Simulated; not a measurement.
# La2Pd2K2O5, a composed functional +U: a self-consistent calculation at fixed positions

Program: an electronic-structure code (development build), plane waves with its own PAW datasets. The cell is a crystal's, with a point defect. It was generated, and needn't be a real material.

## Input

Lengths are in Å, energies in eV and positions fractional. Keys for the starting density, mixing and convergence are left out.

```yaml
crystal:
  lattice:
    - [-0.069446, 4.011046, -0.074148]
    - [6.56741, -2.122515, -0.032157]
    - [2.027336, 0.098399, -7.020301]
  atoms:
    - { symbol: La, position: [0.636334, 0.296908, 0.929823] }
    - { symbol: La, position: [0.340746, 0.690953, 0.079449] }
    - { symbol: Pd, position: [0.980944, 0.993561, 0.226553] }
    - { symbol: Pd, position: [0.003633, 0.990355, 0.770804] }
    - { symbol: K, position: [0.341983, 0.704642, 0.568947] }
    - { symbol: K, position: [0.655926, 0.280579, 0.43887] }
    - { symbol: O, position: [0.848438, 0.640607, 0.86347] }
    - { symbol: O, position: [0.144684, 0.323631, 0.132971] }
    - { symbol: O, position: [0.527424, 0.000985, 0.817812] }
    - { symbol: O, position: [0.111915, 0.296449, 0.724027] }
    - { symbol: O, position: [0.839841, 0.693104, 0.314782] }
kpoints:
  mp_grid: { grid: [5, 3, 3], shift: [0.0, 0.5, 0.0] }
magnetization:
  spin_polarized: false
scf:
  occupations: { method: fermi_dirac }
  lower_state_search: "off"
hamiltonian:
  pseudopotentials: { kind: paw }
  xc: { exchange: { b88: 0.62, rpw86: 0.38 }, correlation: vwn5 }
  hubbard:
    projectors: all-electron-ortho-atomic
    sites: [{ species: La, l: f, u_eff: 5.81 }]
basis:
  ecutwfc: 420
```

## Result

- Free energy: -32845.9969 eV per cell, -2985.9997 eV per atom (its zero depends on the PAW datasets)
- Energy extrapolated to zero smearing: -32845.9725 eV per cell
- Valence electrons: 106
- k-points at the start of the run: 23
- Spin: not polarised

Electrons near each atom are the smooth valence density's integral over a sphere (radii in Å: La 1.40, Pd 1.40, K 1.40, O 0.95). The spheres may overlap, only waves up to 11 Å⁻¹ are summed, and the values aren't ionic charges.

| Atom | Electrons |
|---|---|
| La 1 | 8.39 |
| La 2 | 8.25 |
| Pd 3 | 17.68 |
| Pd 4 | 17.64 |
| K 5 | 7.92 |
| K 6 | 7.91 |
| O 7 | 5.74 |
| O 8 | 5.74 |
| O 9 | 5.80 |
| O 10 | 5.72 |
| O 11 | 5.72 |

Eigenvalues of the Hubbard occupation matrices (for one spin):

- La 1 4f: 0.00 0.01 0.01 0.01 0.02 0.02 0.03
- La 2 4f: 0.01 0.01 0.01 0.01 0.01 0.02 0.02

Long-wave Fourier components of the smooth valence density, as its integral over the cell times exp(-iG·r), in electrons:

| h k l | d, Å | Re | Im |
|---|---|---|---|
| 0 0 1 | 6.995 | 12.7 | 5.56 |
| 0 1 0 | 6.252 | 19.0 | 0.37 |
| 0 1 1 | 5.519 | 6.23 | 2.69 |
| 0 1 -1 | 4.109 | -0.54 | -5.59 |
| 1 -1 0 | 3.866 | 16.3 | 1.16 |
| 1 0 0 | 3.768 | 21.4 | 2.83 |
| 0 1 2 | 3.515 | -25.9 | 1.29 |
| 1 0 1 | 3.501 | 6.44 | -4.32 |
| 0 0 2 | 3.497 | -23.4 | 4.46 |
| 1 -1 -1 | 3.461 | 3.79 | 6.18 |
| 1 -1 1 | 3.311 | 4.84 | -5.01 |
| 0 2 1 | 3.221 | 7.21 | 5.88 |
| 1 0 -1 | 3.159 | 1.90 | 2.37 |
| 0 2 0 | 3.126 | 1.44 | -0.31 |

This state isn't known to be the ground state.
